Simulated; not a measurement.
# La2Mo2As2F2, LDA with spin-orbit coupling: a self-consistent calculation at fixed positions

Program: an electronic-structure code (development build), plane waves with its own PAW datasets. The cell is a known structure type with other elements put in, at an estimated volume. It was generated, and needn't be a real material.

## Input

Lengths are in Å, energies in eV and positions fractional. Keys for the starting density, mixing and convergence are left out.

```yaml
crystal:
  lattice:
    - [4.128273, 0.0, 0.0]
    - [0.0, 4.128273, 0.0]
    - [0.0, 0.0, 8.942223]
  atoms:
    - { symbol: La, position: [0.25, 0.25, 0.14154] }
    - { symbol: La, position: [0.75, 0.75, 0.85846] }
    - { symbol: Mo, position: [0.75, 0.25, 0.5], spin: 2, spin_axis: [0.0, 0.0, 1.0] }
    - { symbol: Mo, position: [0.25, 0.75, 0.5], spin: 2, spin_axis: [0.0, 0.0, 1.0] }
    - { symbol: As, position: [0.25, 0.25, 0.6512] }
    - { symbol: As, position: [0.75, 0.75, 0.3488] }
    - { symbol: F, position: [0.75, 0.25, 0.0] }
    - { symbol: F, position: [0.25, 0.75, 0.0] }
kpoints:
  mp_grid: { grid: [4, 4, 2], shift: [0.5, 0.5, 0.5] }
magnetization:
  noncollinear: true
  spin_orbit: true
scf:
  occupations: { method: fermi_dirac }
hamiltonian:
  pseudopotentials: { kind: paw_fr }
  xc: lda
basis:
  ecutwfc: 420
```

## Result

- Free energy: -32992.8236 eV per cell, -4124.1030 eV per atom (its zero depends on the PAW datasets)
- Energy extrapolated to zero smearing: -32992.7047 eV per cell
- Valence electrons: 94
- k-points at the start of the run: 3
- Spin: spinor wavefunctions, with every site's spin moment under 0.01 μB

Electrons near each atom are the smooth valence density's integral over a sphere (radii in Å: La 1.40, Mo 1.40, As 1.40, F 0.96). The spheres may overlap, only waves up to 11 Å⁻¹ are summed, and the values aren't ionic charges.

| Atom | Electrons |
|---|---|
| La 1 | 8.21 |
| La 2 | 8.21 |
| Mo 3 | 12.91 |
| Mo 4 | 12.91 |
| As 5 | 14.56 |
| As 6 | 14.56 |
| F 7 | 6.74 |
| F 8 | 6.74 |

Long-wave Fourier components of the smooth valence density, as its integral over the cell times exp(-iG·r), in electrons:

| h k l | d, Å | Re | Im |
|---|---|---|---|
| 0 0 1 | 8.942 | -17.1 | 0.00 |
| 0 0 2 | 4.471 | 22.6 | 0.00 |
| 0 1 1 | 3.748 | 10.1 | 0.00 |
| 0 1 -1 | 3.748 | -10.1 | 0.00 |
| 1 0 1 | 3.748 | 10.1 | 0.00 |
| 1 0 -1 | 3.748 | -10.1 | 0.00 |
| 0 1 2 | 3.033 | -27.1 | 0.00 |
| 0 1 -2 | 3.033 | 27.1 | 0.00 |
| 1 0 2 | 3.033 | -27.1 | 0.00 |
| 1 0 -2 | 3.033 | 27.1 | 0.00 |
| 0 0 3 | 2.981 | 7.60 | 0.00 |
| 1 1 0 | 2.919 | -1.88 | 0.00 |
| 1 -1 0 | 2.919 | 1.88 | 0.00 |
| 1 1 1 | 2.775 | 2.88 | 0.00 |

This state isn't known to be the ground state.
